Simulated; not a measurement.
# Cl, r2SCANh: a self-consistent calculation at fixed positions

Program: an electronic-structure code (development build), plane waves with its own PAW datasets. The system is an isolated atom, molecule or cluster in a periodic box.

## Input

Lengths are in Å, energies in eV and positions fractional. Keys for the starting density, mixing and convergence are left out.

```yaml
crystal:
  lattice:
    - [7.950798, 0.0, 0.0]
    - [0.0, 7.950798, 0.0]
    - [0.0, 0.0, 7.950798]
  atoms:
    - { symbol: Cl, position: [0.5, 0.5, 0.5], spin: 1.0 }
kpoints:
  mp_grid: { grid: [1, 1, 1], shift: [0, 0, 0] }
magnetization:
  spin_polarized: true
scf:
  occupations: { method: fermi_dirac }
hamiltonian:
  pseudopotentials: { kind: paw }
  xc: r2scanh
basis:
  ecutwfc: 500
```

## Result

- Free energy: -1082.1834 eV per cell, -1082.1834 eV per atom (its zero depends on the PAW datasets)
- Energy extrapolated to zero smearing: -1082.1834 eV per cell
- Valence electrons: 7
- k-points at the start of the run: 1
- Spin: collinear
- Total spin moment of the cell: about 1.0 μB

Electrons near each atom are the smooth valence density's integral over a sphere (radii in Å: Cl 1.28). The spheres may overlap, only waves up to 11 Å⁻¹ are summed, and the values aren't ionic charges. The spin moments are the program's own, from other spheres that don't overlap.

| Atom | Electrons | Spin moment, μB |
|---|---|---|
| Cl 1 | 5.83 | 1.00 |

Long-wave Fourier components of the smooth valence density, as its integral over the cell times exp(-iG·r), in electrons:

| h k l | d, Å | Re | Im |
|---|---|---|---|
| 0 0 1 | 7.951 | -6.29 | 0.00 |
| 0 1 0 | 7.951 | -6.29 | 0.00 |
| 1 0 0 | 7.951 | -6.29 | 0.00 |
| 0 1 1 | 5.622 | 5.59 | 0.00 |
| 0 1 -1 | 5.622 | 5.74 | 0.00 |
| 1 0 1 | 5.622 | 5.59 | 0.00 |
| 1 0 -1 | 5.622 | 5.74 | 0.00 |
| 1 1 0 | 5.622 | 5.74 | 0.00 |
| 1 -1 0 | 5.622 | 5.59 | 0.00 |
| 1 1 1 | 4.590 | -5.04 | 0.00 |
| 1 1 -1 | 4.590 | -5.31 | 0.00 |
| 1 -1 1 | 4.590 | -5.04 | 0.00 |
| 1 -1 -1 | 4.590 | -5.04 | 0.00 |
| 0 0 2 | 3.975 | 4.61 | 0.00 |

This state isn't known to be the ground state.
